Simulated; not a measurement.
# AgSe2Cr, a composed functional: a self-consistent calculation at fixed positions

Program: an electronic-structure code (development build), plane waves with its own PAW datasets. The cell is a known structure type with other elements put in, at an estimated volume. It was generated, and needn't be a real material.

## Input

Lengths are in Å, energies in eV and positions fractional. Keys for the starting density, mixing and convergence are left out.

```yaml
crystal:
  lattice:
    - [1.837504, 3.18265, 0.0]
    - [-1.837504, 3.18265, 0.0]
    - [0.0, -2.121766, 7.208791]
  atoms:
    - { symbol: Ag, position: [0.0, 0.0, 0.0] }
    - { symbol: Se, position: [0.142, 0.142, 0.426] }
    - { symbol: Se, position: [0.26, 0.26, 0.78] }
    - { symbol: Cr, position: [0.858, 0.858, 0.574] }
kpoints:
  mp_grid: { grid: [6, 6, 3], shift: [0.0, 0.0, 0.5] }
magnetization:
  spin_polarized: false
scf:
  occupations: { method: gaussian, width: 0.1522 }
  lower_state_search: "off"
hamiltonian:
  pseudopotentials: { kind: paw }
  xc:
    exchange: { pbe: { weight: 1.0, kappa: 0.78, mu: 0.2607 } }
    correlation: pbesol
basis:
  ecutwfc: 420
```

## Result

- Free energy: -22015.7531 eV per cell, -5503.9383 eV per atom (its zero depends on the PAW datasets)
- Energy extrapolated to zero smearing: -22015.7385 eV per cell
- Valence electrons: 65
- k-points at the start of the run: 34
- Spin: not polarised

Electrons near each atom are the smooth valence density's integral over a sphere (radii in Å: Ag 1.40, Se 1.40, Cr 1.40). The spheres may overlap, only waves up to 11 Å⁻¹ are summed, and the values aren't ionic charges.

| Atom | Electrons |
|---|---|
| Ag 1 | 18.01 |
| Se 2 | 15.28 |
| Se 3 | 15.22 |
| Cr 4 | 13.61 |

Long-wave Fourier components of the smooth valence density, as its integral over the cell times exp(-iG·r), in electrons:

| h k l | d, Å | Re | Im |
|---|---|---|---|
| 0 0 1 | 7.209 | -4.44 | 13.6 |
| 0 0 2 | 3.604 | 16.4 | 5.78 |
| 0 1 0 | 3.149 | 25.5 | -12.3 |
| 1 0 0 | 3.149 | 25.5 | -12.3 |
| 1 1 -1 | 3.149 | 25.5 | 12.3 |
| 0 1 -1 | 3.053 | -2.48 | 0.04 |
| 1 0 -1 | 3.053 | -2.48 | 0.04 |
| 1 1 0 | 3.053 | -2.48 | -0.04 |
| 1 1 -2 | 2.743 | 4.36 | 1.95 |
| 0 1 1 | 2.743 | 4.36 | -1.95 |
| 1 0 1 | 2.743 | 4.36 | -1.95 |
| 0 1 -2 | 2.563 | 3.65 | 7.89 |
| 1 0 -2 | 2.563 | 3.65 | 7.89 |
| 1 1 1 | 2.563 | 3.65 | -7.90 |

This state isn't known to be the ground state.
